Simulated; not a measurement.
# LiIrF6, PBE: a self-consistent calculation at fixed positions

Program: an electronic-structure code (development build), plane waves with its own PAW datasets. The cell matches entry 1531409 of the Crystallography Open Database, at 1.024 times its volume per atom.

## Input

Lengths are in Å, energies in eV and positions fractional. Keys for the starting density, mixing and convergence are left out.

```yaml
crystal:
  lattice:
    - [2.550532, 4.417651, 0.0]
    - [-2.550532, 4.417651, 0.0]
    - [-2.550532, 1.472547, 4.577522]
  atoms:
    - { symbol: Li, position: [0.5, 0.0, 0.5] }
    - { symbol: Ir, position: [0.0, 0.0, 0.0] }
    - { symbol: F, position: [0.238, 0.1248, 0.7609] }
    - { symbol: F, position: [0.6372, 0.4771, 0.7609] }
    - { symbol: F, position: [0.8857, 0.8763, 0.7609] }
    - { symbol: F, position: [0.762, 0.8752, 0.2391] }
    - { symbol: F, position: [0.3628, 0.5229, 0.2391] }
    - { symbol: F, position: [0.1143, 0.1237, 0.2391] }
kpoints:
  mp_grid: { grid: [4, 5, 4], shift: [0.5, 0.0, 0.0] }
magnetization:
  spin_polarized: false
scf:
  occupations: { method: fermi_dirac }
  lower_state_search: "off"
hamiltonian:
  pseudopotentials: { kind: paw }
  xc: pbe
basis:
  ecutwfc: 420
```

## Result

- Free energy: -16988.6848 eV per cell, -2123.5856 eV per atom (its zero depends on the PAW datasets)
- Energy extrapolated to zero smearing: -16988.5175 eV per cell
- Valence electrons: 62
- k-points at the start of the run: 40
- Spin: not polarised

Electrons near each atom are the smooth valence density's integral over a sphere (radii in Å: Li 1.40, Ir 1.40, F 0.96). The spheres may overlap, only waves up to 11 Å⁻¹ are summed, and the values aren't ionic charges.

| Atom | Electrons |
|---|---|
| Li 1 | 3.17 |
| Ir 2 | 16.86 |
| F 3 | 6.71 |
| F 4 | 6.71 |
| F 5 | 6.71 |
| F 6 | 6.71 |
| F 7 | 6.71 |
| F 8 | 6.71 |

Long-wave Fourier components of the smooth valence density, as its integral over the cell times exp(-iG·r), in electrons:

| h k l | d, Å | Re | Im |
|---|---|---|---|
| 0 0 1 | 4.577 | 13.2 | 0.00 |
| 0 1 1 | 4.205 | 12.3 | 0.00 |
| 1 0 0 | 4.205 | 12.3 | 0.00 |
| 1 1 0 | 4.205 | 12.3 | 0.00 |
| 0 1 0 | 3.715 | 18.4 | 0.00 |
| 1 0 -1 | 3.715 | 18.4 | 0.00 |
| 1 1 1 | 3.715 | 18.4 | 0.00 |
| 0 1 2 | 2.711 | 6.25 | 0.00 |
| 1 0 1 | 2.711 | 6.25 | 0.00 |
| 1 1 -1 | 2.711 | 6.25 | 0.00 |
| 1 2 1 | 2.550 | -3.87 | 0.00 |
| 1 -1 -1 | 2.550 | -3.87 | 0.00 |
| 2 1 0 | 2.550 | -3.87 | 0.00 |
| 0 1 -1 | 2.333 | 4.57 | 0.00 |

This state isn't known to be the ground state.
